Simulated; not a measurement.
# Gd4Pd4, PBEsol: a self-consistent calculation at fixed positions

Program: an electronic-structure code (development build), plane waves with its own PAW datasets. The cell is strained, with displaced atoms. It was generated, and needn't be a real material.

## Input

Lengths are in Å, energies in eV and positions fractional. Keys for the starting density, mixing and convergence are left out.

```yaml
crystal:
  lattice:
    - [3.616896, 0.006563, 4.42895]
    - [1.800338, -5.107986, -0.00095]
    - [3.595287, -0.002727, -4.411199]
  atoms:
    - { symbol: Gd, position: [0.206171, 0.70642, 0.940938] }
    - { symbol: Gd, position: [0.715818, 0.710405, 0.459436] }
    - { symbol: Gd, position: [0.309778, 0.300612, 0.529103] }
    - { symbol: Gd, position: [0.803657, 0.287312, 0.060801] }
    - { symbol: Pd, position: [0.329532, 0.168808, 0.078441] }
    - { symbol: Pd, position: [0.844719, 0.165619, 0.569689] }
    - { symbol: Pd, position: [0.170008, 0.833587, 0.418437] }
    - { symbol: Pd, position: [0.658131, 0.81282, 0.93586] }
kpoints:
  mp_grid: { grid: [4, 4, 4], shift: [0.0, 0.5, 0.5] }
magnetization:
  spin_polarized: false
scf:
  occupations: { method: gaussian, width: 0.0115 }
  lower_state_search: "off"
hamiltonian:
  pseudopotentials: { kind: paw }
  xc: pbesol
basis:
  ecutwfc: 420
```

## Result

- Free energy: -64514.3221 eV per cell, -8064.2903 eV per atom (its zero depends on the PAW datasets)
- Energy extrapolated to zero smearing: -64514.3145 eV per cell
- Valence electrons: 144
- k-points at the start of the run: 32
- Spin: not polarised

Electrons near each atom are the smooth valence density's integral over a sphere (radii in Å: Gd 1.40, Pd 1.40). The spheres may overlap, only waves up to 11 Å⁻¹ are summed, and the values aren't ionic charges.

| Atom | Electrons |
|---|---|
| Gd 1 | 16.03 |
| Gd 2 | 16.02 |
| Gd 3 | 16.01 |
| Gd 4 | 16.03 |
| Pd 5 | 17.46 |
| Pd 6 | 17.46 |
| Pd 7 | 17.49 |
| Pd 8 | 17.44 |

Long-wave Fourier components of the smooth valence density, as its integral over the cell times exp(-iG·r), in electrons:

| h k l | d, Å | Re | Im |
|---|---|---|---|
| 1 0 0 | 5.405 | 0.62 | -0.96 |
| 0 0 1 | 5.378 | -0.98 | -3.51 |
| 0 1 0 | 5.109 | 13.5 | 0.95 |
| 1 0 -1 | 4.420 | -4.65 | -0.24 |
| 1 1 0 | 4.322 | 0.62 | -1.71 |
| 0 1 1 | 4.315 | -4.33 | -0.27 |
| 1 0 1 | 3.402 | -16.9 | -0.72 |
| 1 1 1 | 3.399 | -14.4 | -2.51 |
| 1 -1 -1 | 3.346 | -1.76 | 1.59 |
| 1 1 -1 | 3.339 | -2.22 | -4.87 |
| 1 -1 0 | 3.305 | 1.89 | 0.43 |
| 0 1 -1 | 3.295 | 2.65 | 2.71 |
| 2 0 -1 | 2.709 | -1.04 | -6.79 |
| 2 0 0 | 2.703 | -51.0 | 3.63 |

This state isn't known to be the ground state.
